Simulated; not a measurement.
# SY, r2SCAN50: a self-consistent calculation at fixed positions

Program: an electronic-structure code (development build), plane waves with its own PAW datasets. The cell is a known structure type with other elements put in, then strained and with its atoms displaced. It was generated, and needn't be a real material.

## Input

Lengths are in Å, energies in eV and positions fractional. Keys for the starting density, mixing and convergence are left out.

```yaml
crystal:
  lattice:
    - [3.890112, -0.00192, -0.003461]
    - [-0.00192, 3.903369, 0.001035]
    - [-0.003461, 0.001035, 3.896621]
  atoms:
    - { symbol: S, position: [0.945813, 0.944505, 0.999794] }
    - { symbol: "Y", position: [0.525087, 0.384667, 0.500937] }
kpoints:
  mp_grid: { grid: [3, 3, 3], shift: [0, 0, 0] }
magnetization:
  spin_polarized: false
scf:
  occupations: { method: fermi_dirac, width: 0.0357 }
hamiltonian:
  pseudopotentials: { kind: paw }
  xc: r2scan50
basis:
  ecutwfc: 500
```

## Result

The hybrid ran on the mesh above. Its free energy and density were then corrected to a 5×5×5 mesh, by adding the change that an r2SCAN run showed between the two meshes.

- Free energy: -4766.4724 eV per cell, -2383.2362 eV per atom (its zero depends on the PAW datasets)
- Valence electrons: 17
- k-points at the start of the run: 14
- Spin: not polarised

Electrons near each atom are the smooth valence density's integral over a sphere (radii in Å: S 1.32, Y 1.40). The spheres may overlap, only waves up to 11 Å⁻¹ are summed, and the values aren't ionic charges.

| Atom | Electrons |
|---|---|
| S 1 | 5.19 |
| Y 2 | 8.57 |

Long-wave Fourier components of the smooth valence density, as its integral over the cell times exp(-iG·r), in electrons:

| h k l | d, Å | Re | Im |
|---|---|---|---|
| 0 1 0 | 3.903 | -1.34 | -3.13 |
| 0 0 1 | 3.897 | -2.79 | 0.04 |
| 1 0 0 | 3.890 | -2.84 | 2.38 |
| 0 1 1 | 2.758 | 5.63 | 3.86 |
| 0 1 -1 | 2.757 | 5.58 | 3.90 |
| 1 -1 0 | 2.757 | 5.11 | -3.59 |
| 1 0 -1 | 2.756 | 6.65 | 0.03 |
| 1 1 0 | 2.754 | 5.60 | 3.89 |
| 1 0 1 | 2.751 | 6.62 | -0.02 |
| 1 -1 -1 | 2.252 | -1.11 | 2.66 |
| 1 1 -1 | 2.250 | -2.05 | -1.17 |
| 1 -1 1 | 2.249 | -1.08 | 2.69 |
| 1 1 1 | 2.248 | -2.08 | -1.14 |
| 0 2 0 | 1.952 | 0.81 | 3.17 |

This state isn't known to be the ground state.
